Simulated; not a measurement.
# MoF4, a composed functional: a self-consistent calculation at fixed positions

Program: an electronic-structure code (development build), plane waves with its own PAW datasets. The system is an isolated atom, molecule or cluster in a periodic box.

## Input

Lengths are in Å, energies in eV and positions fractional. Keys for the starting density, mixing and convergence are left out.

```yaml
crystal:
  lattice:
    - [10.847152, 0.0, 0.0]
    - [0.0, 10.571281, 0.0]
    - [0.0, 0.0, 10.646339]
  atoms:
    - { symbol: Mo, position: [0.509575483, 0.546831379, 0.526325216] }
    - { symbol: F, position: [0.367510359, 0.541248001, 0.625557613] }
    - { symbol: F, position: [0.632489641, 0.622781498, 0.610437132] }
    - { symbol: F, position: [0.487542039, 0.622898983, 0.374442387] }
    - { symbol: F, position: [0.556415569, 0.377101017, 0.509620097] }
kpoints:
  mp_grid: { grid: [1, 1, 1], shift: [0.0, 0.0, 0.0] }
magnetization:
  spin_polarized: false
scf:
  occupations: { method: fermi_dirac, width: 0.0246 }
  lower_state_search: "off"
hamiltonian:
  pseudopotentials: { kind: paw }
  xc: { exchange: b88, correlation: pbe }
basis:
  ecutwfc: 420
```

## Result

- Free energy: -8209.7869 eV per cell, -1641.9574 eV per atom (its zero depends on the PAW datasets)
- Energy extrapolated to zero smearing: -8209.7528 eV per cell
- Valence electrons: 42
- k-points at the start of the run: 1
- Spin: not polarised

Electrons near each atom are the smooth valence density's integral over a sphere (radii in Å: Mo 1.40, F 0.96). The spheres may overlap, only waves up to 11 Å⁻¹ are summed, and the values aren't ionic charges.

| Atom | Electrons |
|---|---|
| Mo 1 | 13.62 |
| F 2 | 6.70 |
| F 3 | 6.75 |
| F 4 | 6.73 |
| F 5 | 6.70 |

Long-wave Fourier components of the smooth valence density, as its integral over the cell times exp(-iG·r), in electrons:

| h k l | d, Å | Re | Im |
|---|---|---|---|
| 1 0 0 | 10.847 | -35.6 | 2.63 |
| 0 0 1 | 10.646 | -34.7 | 7.00 |
| 0 1 0 | 10.571 | -33.9 | 10.3 |
| 1 0 1 | 7.598 | 29.6 | -6.76 |
| 1 0 -1 | 7.598 | 30.1 | 0.68 |
| 1 1 0 | 7.571 | 28.3 | -8.83 |
| 1 -1 0 | 7.571 | 29.1 | 7.40 |
| 0 1 1 | 7.501 | 26.9 | -13.4 |
| 0 1 -1 | 7.501 | 29.3 | -0.30 |
| 1 1 1 | 6.170 | -25.0 | 9.05 |
| 1 1 -1 | 6.170 | -23.2 | 4.42 |
| 1 -1 1 | 6.170 | -24.7 | 1.40 |
| 1 -1 -1 | 6.170 | -23.8 | -9.30 |
| 2 0 0 | 5.424 | 21.1 | -4.58 |

This state isn't known to be the ground state.
